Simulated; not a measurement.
# In2O6B2, PBE: a self-consistent calculation at fixed positions

Program: an electronic-structure code (development build), plane waves with its own PAW datasets. The cell is strained, with displaced atoms. It was generated, and needn't be a real material.

## Input

Lengths are in Å, energies in eV and positions fractional. Keys for the starting density, mixing and convergence are left out.

```yaml
crystal:
  lattice:
    - [2.420988, 4.246233, -0.027716]
    - [-2.39179, 4.229375, -0.02986]
    - [-2.399235, 1.368692, 5.268764]
  atoms:
    - { symbol: In, position: [0.009168, 0.993189, 0.018107] }
    - { symbol: In, position: [0.500132, 0.009293, 0.493755] }
    - { symbol: O, position: [0.98044, 0.755736, 0.762771] }
    - { symbol: O, position: [0.243339, 0.221095, 0.738124] }
    - { symbol: O, position: [0.548332, 0.495908, 0.741326] }
    - { symbol: O, position: [0.020682, 0.218803, 0.25297] }
    - { symbol: O, position: [0.774583, 0.794017, 0.245751] }
    - { symbol: O, position: [0.471013, 0.483025, 0.255922] }
    - { symbol: B, position: [0.227136, 0.517344, 0.745006] }
    - { symbol: B, position: [0.763545, 0.504407, 0.26024] }
kpoints:
  mp_grid: { grid: [5, 5, 4], shift: [0.5, 0.0, 0.5] }
magnetization:
  spin_polarized: false
scf:
  occupations: { method: fermi_dirac }
  lower_state_search: "off"
hamiltonian:
  pseudopotentials: { kind: paw }
  xc: pbe
basis:
  ecutwfc: 420
```

## Result

- Free energy: -14916.1939 eV per cell, -1491.6194 eV per atom (its zero depends on the PAW datasets)
- Energy extrapolated to zero smearing: -14916.1939 eV per cell
- Valence electrons: 68
- k-points at the start of the run: 50
- Spin: not polarised

Electrons near each atom are the smooth valence density's integral over a sphere (radii in Å: In 1.40, O 0.95, B 1.15). The spheres may overlap, only waves up to 11 Å⁻¹ are summed, and the values aren't ionic charges.

| Atom | Electrons |
|---|---|
| In 1 | 11.57 |
| In 2 | 11.52 |
| O 3 | 6.03 |
| O 4 | 5.84 |
| O 5 | 5.75 |
| O 6 | 5.94 |
| O 7 | 5.88 |
| O 8 | 5.81 |
| B 9 | 5.50 |
| B 10 | 5.01 |

Long-wave Fourier components of the smooth valence density, as the integral over the cell of the density times exp(-iG·r), in electrons:

| h k l | d, Å | Re | Im |
|---|---|---|---|
| 0 0 1 | 5.279 | -0.69 | -1.51 |
| 1 1 0 | 4.107 | -0.13 | 1.49 |
| 1 0 0 | 4.052 | 1.60 | -0.02 |
| 0 1 1 | 4.027 | -0.17 | -0.77 |
| 1 0 -1 | 3.718 | 8.82 | 0.96 |
| 1 1 1 | 3.715 | 10.1 | -1.55 |
| 0 1 0 | 3.703 | 7.71 | -0.62 |
| 1 1 -1 | 2.913 | 20.1 | 1.48 |
| 1 0 1 | 2.872 | 22.6 | -0.82 |
| 0 1 2 | 2.861 | 21.1 | -0.76 |
| 0 0 2 | 2.639 | -13.4 | -1.09 |
| 1 0 -2 | 2.535 | -0.92 | 0.35 |
| 0 1 -1 | 2.532 | 0.95 | 3.48 |
| 1 1 2 | 2.521 | -0.68 | -1.91 |

This state isn't known to be the ground state.
